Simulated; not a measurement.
# Ga2Na2P4K4, PBEsol: a self-consistent calculation at fixed positions

Program: an electronic-structure code (development build), plane waves with its own PAW datasets. The cell is a slab in vacuum. It was generated, and needn't be a real material.

## Input

Lengths are in Å, energies in eV and positions fractional. Keys for the starting density, mixing and convergence are left out.

```yaml
crystal:
  lattice:
    - [8.53152, 0.0, 0.0]
    - [2.574285, -6.033386, 0.0]
    - [0.0, 0.0, 19.89754775]
  atoms:
    - { symbol: Ga, position: [0.935946, 0.530774, 0.42866815] }
    - { symbol: Ga, position: [0.764203, 0.627467, 0.57547483] }
    - { symbol: Na, position: [0.748403, 0.135632, 0.57567321] }
    - { symbol: Na, position: [0.93476, 0.041562, 0.43239942] }
    - { symbol: P, position: [0.164968, 0.612334, 0.38085066] }
    - { symbol: P, position: [0.530185, 0.547803, 0.61914934] }
    - { symbol: P, position: [0.684527, 0.856474, 0.47187049] }
    - { symbol: P, position: [0.004226, 0.284956, 0.530076] }
    - { symbol: K, position: [0.551326, 0.474958, 0.45023977] }
    - { symbol: K, position: [0.122296, 0.689889, 0.5567927] }
    - { symbol: K, position: [0.297227, 0.083914, 0.40364519] }
    - { symbol: K, position: [0.381264, 0.059553, 0.59566997] }
kpoints:
  mp_grid: { grid: [3, 3, 1], shift: [0.0, 0.0, 0.0] }
magnetization:
  spin_polarized: false
scf:
  occupations: { method: fermi_dirac }
hamiltonian:
  pseudopotentials: { kind: paw }
  xc: pbesol
basis:
  ecutwfc: 420
efield:
  axis: 3
  dipole_correction: true
  amplitude: 0.06
```

## Result

- Free energy: -19463.6456 eV per cell, -1621.9705 eV per atom (its zero depends on the PAW datasets)
- Energy extrapolated to zero smearing: -19463.5637 eV per cell
- Valence electrons: 100
- k-points at the start of the run: 5
- Spin: not polarised

Electrons near each atom are the smooth valence density's integral over a sphere (radii in Å: Ga 1.40, Na 1.40, P 1.39, K 1.40). The spheres may overlap, only waves up to 11 Å⁻¹ are summed, and the values aren't ionic charges.

| Atom | Electrons |
|---|---|
| Ga 1 | 11.98 |
| Ga 2 | 11.99 |
| Na 3 | 8.33 |
| Na 4 | 8.33 |
| P 5 | 4.21 |
| P 6 | 4.23 |
| P 7 | 4.36 |
| P 8 | 4.39 |
| K 9 | 7.84 |
| K 10 | 7.85 |
| K 11 | 7.83 |
| K 12 | 7.83 |

Long-wave Fourier components of the smooth valence density, as its integral over the cell times exp(-iG·r), in electrons:

| h k l | d, Å | Re | Im |
|---|---|---|---|
| 0 0 1 | 19.898 | -87.1 | 1.07 |
| 0 0 2 | 9.949 | 54.1 | -1.57 |
| 1 0 0 | 7.847 | 10.4 | 13.5 |
| 1 0 1 | 7.300 | -17.4 | -22.4 |
| 1 0 -1 | 7.300 | -3.37 | -4.90 |
| 0 0 3 | 6.633 | -14.8 | 1.16 |
| 1 0 2 | 6.161 | 20.2 | 26.1 |
| 1 0 -2 | 6.161 | -0.46 | 0.47 |
| 1 1 0 | 6.071 | -9.15 | -6.01 |
| 0 1 0 | 6.033 | -8.79 | 4.94 |
| 1 1 1 | 5.807 | 9.18 | 5.92 |
| 1 1 -1 | 5.807 | 6.38 | 4.37 |
| 0 1 1 | 5.774 | 5.80 | -3.41 |
| 0 1 -1 | 5.774 | 9.65 | -5.07 |

This state isn't known to be the ground state.
